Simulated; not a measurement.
# Ta2P6Fe2, r2SCAN: a self-consistent calculation at fixed positions

Program: an electronic-structure code (development build), plane waves with its own PAW datasets. The cell is a known structure type with other elements put in, at an estimated volume. It was generated, and needn't be a real material.

## Input

Lengths are in Å, energies in eV and positions fractional. Keys for the starting density, mixing and convergence are left out.

```yaml
crystal:
  lattice:
    - [6.41627, 0.0, 0.0]
    - [0.0, 3.140135, 0.0]
    - [-2.833406, 0.0, 8.15477]
  atoms:
    - { symbol: Ta, position: [0.3339, 0.3443, 0.30055] }
    - { symbol: Ta, position: [0.6661, 0.8443, 0.69945] }
    - { symbol: P, position: [0.9392, 0.362, 0.1864] }
    - { symbol: P, position: [0.0608, 0.862, 0.8136] }
    - { symbol: P, position: [0.4835, 0.863, 0.1588] }
    - { symbol: P, position: [0.5165, 0.363, 0.8412] }
    - { symbol: P, position: [0.7177, 0.367, 0.497] }
    - { symbol: P, position: [0.2823, 0.867, 0.503] }
    - { symbol: Fe, position: [0.1151, 0.863, 0.0891] }
    - { symbol: Fe, position: [0.8849, 0.363, 0.9109] }
kpoints:
  mp_grid: { grid: [3, 6, 3], shift: [0.5, 0.5, 0.0] }
magnetization:
  spin_polarized: false
scf:
  occupations: { method: fermi_dirac }
  lower_state_search: "off"
hamiltonian:
  pseudopotentials: { kind: paw }
  xc: r2scan
total_charge: 1
basis:
  ecutwfc: 500
```

## Result

- Free energy: -33423.9669 eV per cell, -3342.3967 eV per atom (its zero depends on the PAW datasets)
- Energy extrapolated to zero smearing: -33423.8182 eV per cell
- Valence electrons: 87
- k-points at the start of the run: 15
- Spin: not polarised

Electrons near each atom are the smooth valence density's integral over a sphere (radii in Å: Ta 1.40, P 1.39, Fe 1.40). The spheres may overlap, only waves up to 11 Å⁻¹ are summed, and the values aren't ionic charges.

| Atom | Electrons |
|---|---|
| Ta 1 | 11.83 |
| Ta 2 | 11.83 |
| P 3 | 4.73 |
| P 4 | 4.73 |
| P 5 | 4.67 |
| P 6 | 4.67 |
| P 7 | 4.52 |
| P 8 | 4.52 |
| Fe 9 | 16.69 |
| Fe 10 | 16.69 |

Long-wave Fourier components of the smooth valence density, as its integral over the cell times exp(-iG·r), in electrons:

| h k l | d, Å | Re | Im |
|---|---|---|---|
| 0 0 1 | 8.155 | 17.8 | 0.00 |
| 1 0 0 | 6.061 | 8.90 | 0.00 |
| 1 0 -1 | 5.874 | 47.5 | 0.00 |
| 1 0 1 | 4.243 | -2.73 | 0.00 |
| 0 0 2 | 4.077 | -3.34 | 0.00 |
| 1 0 -2 | 4.055 | 19.2 | 0.00 |
| 2 0 -1 | 3.205 | 9.16 | 0.00 |
| 2 0 0 | 3.030 | -0.98 | 0.00 |
| 1 0 2 | 2.963 | 4.77 | 0.00 |
| 2 0 -2 | 2.937 | 24.7 | 0.00 |
| 0 1 1 | 2.930 | -1.25 | -0.89 |
| 0 1 -1 | 2.930 | 1.25 | 0.89 |
| 1 0 -3 | 2.855 | 2.72 | 0.00 |
| 1 1 0 | 2.788 | 5.57 | -6.53 |

This state isn't known to be the ground state.
